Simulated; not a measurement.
# F3RbCo, a composed functional: a self-consistent calculation at fixed positions

Program: an electronic-structure code (development build), plane waves with its own PAW datasets. The cell is a known structure type with other elements put in, at an estimated volume. It was generated, and needn't be a real material.

## Input

Lengths are in Å, energies in eV and positions fractional. Keys for the starting density, mixing and convergence are left out.

```yaml
crystal:
  lattice:
    - [4.298579, 0.0, 0.0]
    - [0.0, 4.298579, 0.0]
    - [0.0, 0.0, 4.298579]
  atoms:
    - { symbol: F, position: [0.5, 0.0, 0.0], spin: 0.0 }
    - { symbol: F, position: [0.0, 0.5, 0.0], spin: 0.0 }
    - { symbol: F, position: [0.0, 0.0, 0.5], spin: 0.0 }
    - { symbol: Rb, position: [0.5, 0.5, 0.5], spin: 0.0 }
    - { symbol: Co, position: [0.0, 0.0, 0.0], spin: 3.0 }
kpoints:
  mp_grid: { grid: [3, 3, 3], shift: [0, 0, 0] }
magnetization:
  spin_polarized: true
scf:
  occupations: { method: fermi_dirac, width: 0.0751 }
hamiltonian:
  pseudopotentials: { kind: paw }
  xc: { preset: r2scan0, exx: 0.148 }
basis:
  ecutwfc: 500
```

## Result

The hybrid ran on the mesh above. Its free energy and density were then corrected to a 4×4×4 mesh, by adding the change that an r2SCAN run showed between the two meshes.

- Free energy: -10841.2276 eV per cell, -2168.2455 eV per atom (its zero depends on the PAW datasets)
- Valence electrons: 47
- Spin: collinear
- Total spin moment of the cell: about 3.0 μB

Electrons near each atom are the smooth valence density's integral over a sphere (radii in Å: F 0.96, Rb 1.40, Co 1.39). The spheres may overlap, only waves up to 11 Å⁻¹ are summed, and the values aren't ionic charges. The spin moments are the program's own, from other spheres that don't overlap.

| Atom | Electrons | Spin moment, μB |
|---|---|---|
| F 1 | 6.74 | 0.05 |
| F 2 | 6.74 | 0.05 |
| F 3 | 6.74 | 0.05 |
| Rb 4 | 7.53 | 0.00 |
| Co 5 | 15.88 | 2.73 |

Long-wave Fourier components of the smooth valence density, as its integral over the cell times exp(-iG·r), in electrons:

| h k l | d, Å | Re | Im |
|---|---|---|---|
| 0 0 1 | 4.299 | 14.5 | 0.00 |
| 0 1 0 | 4.299 | 14.5 | 0.00 |
| 1 0 0 | 4.299 | 14.5 | 0.00 |
| 0 1 1 | 3.040 | 11.1 | 0.00 |
| 0 1 -1 | 3.040 | 11.1 | 0.00 |
| 1 0 1 | 3.040 | 11.1 | 0.00 |
| 1 0 -1 | 3.040 | 11.1 | 0.00 |
| 1 1 0 | 3.040 | 11.1 | 0.00 |
| 1 -1 0 | 3.040 | 11.1 | 0.00 |
| 1 1 1 | 2.482 | -6.61 | 0.00 |
| 1 1 -1 | 2.482 | -6.62 | 0.00 |
| 1 -1 1 | 2.482 | -6.62 | 0.00 |
| 1 -1 -1 | 2.482 | -6.59 | 0.00 |
| 0 0 2 | 2.149 | 25.4 | 0.00 |

This state isn't known to be the ground state. A hybrid can settle in a wrong state on a partly filled d or f shell, so these values are doubtful.
